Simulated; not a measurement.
# SBa, a composed functional: a self-consistent calculation at fixed positions

Program: an electronic-structure code (development build), plane waves with its own PAW datasets. The cell is strained, with displaced atoms. It was generated, and needn't be a real material.

## Input

Lengths are in Å, energies in eV and positions fractional. Keys for the starting density, mixing and convergence are left out.

```yaml
crystal:
  lattice:
    - [-0.019073, 3.157949, 3.203296]
    - [3.210246, 0.048502, 3.135721]
    - [3.235972, 3.116101, 0.022775]
  atoms:
    - { symbol: S, position: [0.4843, 0.464114, 0.48907] }
    - { symbol: Ba, position: [0.994995, 0.033281, 0.972709] }
kpoints:
  mp_grid: { grid: [5, 5, 5], shift: [0.5, 0.0, 0.5] }
magnetization:
  spin_polarized: false
scf:
  occupations: { method: fermi_dirac }
  lower_state_search: "off"
hamiltonian:
  pseudopotentials: { kind: paw }
  xc: { exchange: { b88: 0.83, pbe: 0.17 }, correlation: lyp }
basis:
  ecutwfc: 420
```

## Result

- Free energy: -6874.5974 eV per cell, -3437.2987 eV per atom (its zero depends on the PAW datasets)
- Energy extrapolated to zero smearing: -6874.5974 eV per cell
- Valence electrons: 16
- k-points at the start of the run: 63
- Spin: not polarised

Electrons near each atom are the smooth valence density's integral over a sphere (radii in Å: S 1.32, Ba 1.40). The spheres may overlap, only waves up to 11 Å⁻¹ are summed, and the values aren't ionic charges.

| Atom | Electrons |
|---|---|
| S 1 | 5.39 |
| Ba 2 | 7.39 |

Long-wave Fourier components of the smooth valence density, as its integral over the cell times exp(-iG·r), in electrons:

| h k l | d, Å | Re | Im |
|---|---|---|---|
| 1 0 0 | 3.706 | 1.06 | -0.22 |
| 1 1 1 | 3.678 | 1.33 | -1.44 |
| 0 0 1 | 3.640 | 0.97 | 0.55 |
| 0 1 0 | 3.601 | 1.01 | -1.76 |
| 0 1 1 | 3.232 | 6.93 | 0.78 |
| 1 1 0 | 3.157 | 6.57 | 0.32 |
| 1 0 1 | 3.112 | 6.52 | 1.23 |
| 1 0 -1 | 2.275 | 3.00 | -0.19 |
| 2 1 1 | 2.249 | 2.74 | 0.65 |
| 1 1 2 | 2.244 | 2.73 | 0.83 |
| 1 2 1 | 2.243 | 2.60 | 0.40 |
| 1 -1 0 | 2.239 | 2.80 | 0.22 |
| 0 1 -1 | 2.185 | 2.47 | -0.35 |
| 1 -1 -1 | 1.950 | 0.21 | 0.20 |

This state isn't known to be the ground state.
